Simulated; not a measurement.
# S2O8Co2, PBE: a self-consistent calculation at fixed positions

Program: an electronic-structure code (development build), plane waves with its own PAW datasets. The cell matches entry 2310569 of the Crystallography Open Database, at 1.003 times its volume per atom.

## Input

Lengths are in Å, energies in eV and positions fractional. Keys for the starting density, mixing and convergence are left out.

```yaml
crystal:
  lattice:
    - [8.678199, 0.0, 0.0]
    - [0.0, 6.706336, 0.0]
    - [-0.529981, 0.0, 4.724864]
  atoms:
    - { symbol: S, position: [0.32, 0.25, 0.98] }
    - { symbol: S, position: [0.68, 0.75, 0.02] }
    - { symbol: O, position: [0.38, 0.25, 0.71] }
    - { symbol: O, position: [0.62, 0.75, 0.29] }
    - { symbol: Co, position: [0.0, 0.0, 0.0] }
    - { symbol: Co, position: [0.0, 0.5, 0.0] }
    - { symbol: O, position: [0.15, 0.25, 0.92] }
    - { symbol: O, position: [0.85, 0.75, 0.08] }
    - { symbol: O, position: [0.38, 0.07, 0.12] }
    - { symbol: O, position: [0.62, 0.57, 0.88] }
    - { symbol: O, position: [0.62, 0.93, 0.88] }
    - { symbol: O, position: [0.38, 0.43, 0.12] }
kpoints:
  mp_grid: { grid: [2, 3, 4], shift: [0.0, 0.0, 0.0] }
magnetization:
  spin_polarized: false
scf:
  occupations: { method: fermi_dirac }
  lower_state_search: "off"
hamiltonian:
  pseudopotentials: { kind: paw }
  xc: pbe
basis:
  ecutwfc: 420
```

## Result

- Free energy: -16577.4178 eV per cell, -1381.4515 eV per atom (its zero depends on the PAW datasets)
- Energy extrapolated to zero smearing: -16576.9145 eV per cell
- Valence electrons: 94
- k-points at the start of the run: 12
- Spin: not polarised

Electrons near each atom are the smooth valence density's integral over a sphere (radii in Å: S 1.32, O 0.95, Co 1.39). The spheres may overlap, only waves up to 11 Å⁻¹ are summed, and the values aren't ionic charges.

| Atom | Electrons |
|---|---|
| S 1 | 10.73 |
| S 2 | 10.73 |
| O 3 | 5.86 |
| O 4 | 5.86 |
| Co 5 | 15.82 |
| Co 6 | 15.82 |
| O 7 | 5.92 |
| O 8 | 5.92 |
| O 9 | 5.85 |
| O 10 | 5.85 |
| O 11 | 5.85 |
| O 12 | 5.85 |

Long-wave Fourier components of the smooth valence density, as the integral over the cell of the density times exp(-iG·r), in electrons:

| h k l | d, Å | Re | Im |
|---|---|---|---|
| 1 0 0 | 8.624 | 8.74 | 0.00 |
| 1 1 0 | 5.294 | -30.4 | 0.00 |
| 1 -1 0 | 5.294 | 30.4 | 0.00 |
| 0 0 1 | 4.725 | 59.2 | 0.00 |
| 1 0 -1 | 4.353 | 19.9 | 0.00 |
| 2 0 0 | 4.312 | 22.8 | 0.00 |
| 1 0 1 | 3.962 | 23.4 | 0.00 |
| 0 1 1 | 3.862 | 9.55 | 0.00 |
| 0 1 -1 | 3.862 | -9.55 | 0.00 |
| 1 1 -1 | 3.651 | -14.5 | 0.00 |
| 1 -1 -1 | 3.651 | 14.5 | 0.00 |
| 2 1 0 | 3.627 | 13.2 | 0.00 |
| 2 -1 0 | 3.627 | -13.2 | 0.00 |
| 1 1 1 | 3.411 | -14.3 | 0.00 |

This state isn't known to be the ground state. Spin polarisation was switched off, and a magnetic state may lie much lower.
